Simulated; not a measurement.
# Fe2S2, PBE: a self-consistent calculation at fixed positions

Program: an electronic-structure code (development build), plane waves with its own PAW datasets. The cell is a known structure type with other elements put in, at an estimated volume. It was generated, and needn't be a real material.

## Input

Lengths are in Å, energies in eV and positions fractional. Keys for the starting density, mixing and convergence are left out.

```yaml
crystal:
  lattice:
    - [5.14165394, 2.57082697, 2.57082697]
    - [2.57082697, 5.14165394, 2.57082697]
    - [2.57082697, 2.57082697, 5.14165394]
  symmetry: { detect: false, time_reversal: true }
  atoms:
    - { symbol: Fe, position: [0.0, 0.0, 0.0], spin: 4.0 }
    - { symbol: Fe, position: [0.5, 0.5, 0.5], spin: -4.0 }
    - { symbol: S, position: [0.25, 0.25, 0.25] }
    - { symbol: S, position: [0.75, 0.75, 0.75] }
kpoints:
  mp_grid: { grid: [6, 6, 6], shift: [0.0, 0.0, 0.0] }
magnetization:
  spin_polarized: true
scf:
  occupations: { method: gaussian, width: 0.0492 }
hamiltonian:
  pseudopotentials: { kind: paw }
  xc: pbe
basis:
  ecutwfc: 420
```

## Result

- Free energy: -10765.3720 eV per cell, -2691.3430 eV per atom (its zero depends on the PAW datasets)
- Energy extrapolated to zero smearing: -10765.3679 eV per cell
- Valence electrons: 44
- k-points at the start of the run: 112
- Spin: collinear
- Total spin moment of the cell: about 0.0 μB

Electrons near each atom are the smooth valence density's integral over a sphere (radii in Å: Fe 1.40, S 1.32). The spheres may overlap, only waves up to 11 Å⁻¹ are summed, and the values aren't ionic charges. The spin moments are the program's own, from other spheres that don't overlap.

| Atom | Electrons | Spin moment, μB |
|---|---|---|
| Fe 1 | 15.10 | 3.25 |
| Fe 2 | 15.10 | -3.25 |
| S 3 | 5.37 | 0.00 |
| S 4 | 5.37 | 0.00 |

Long-wave Fourier components of the smooth valence density, as the integral over the cell of the density times exp(-iG·r), in electrons:

| h k l | d, Å | Re | Im |
|---|---|---|---|
| 0 1 1 | 2.969 | 17.4 | 0.00 |
| 1 0 1 | 2.969 | 17.4 | 0.00 |
| 1 1 0 | 2.969 | 17.4 | 0.00 |
| 2 2 2 | 2.969 | 17.4 | 0.00 |
| 1 2 1 | 2.571 | 24.4 | 0.00 |
| 1 1 2 | 2.571 | 24.4 | 0.00 |
| 2 1 1 | 2.571 | 24.4 | 0.00 |
| 0 1 -1 | 1.818 | 16.2 | 0.00 |
| 1 0 -1 | 1.818 | 16.2 | 0.00 |
| 1 -1 0 | 1.818 | 16.3 | 0.00 |
| 2 3 3 | 1.818 | 16.3 | 0.00 |
| 3 2 3 | 1.818 | 16.3 | 0.00 |
| 3 3 2 | 1.818 | 16.2 | 0.00 |
| 0 0 2 | 1.550 | 12.5 | 0.00 |

This state isn't known to be the ground state.
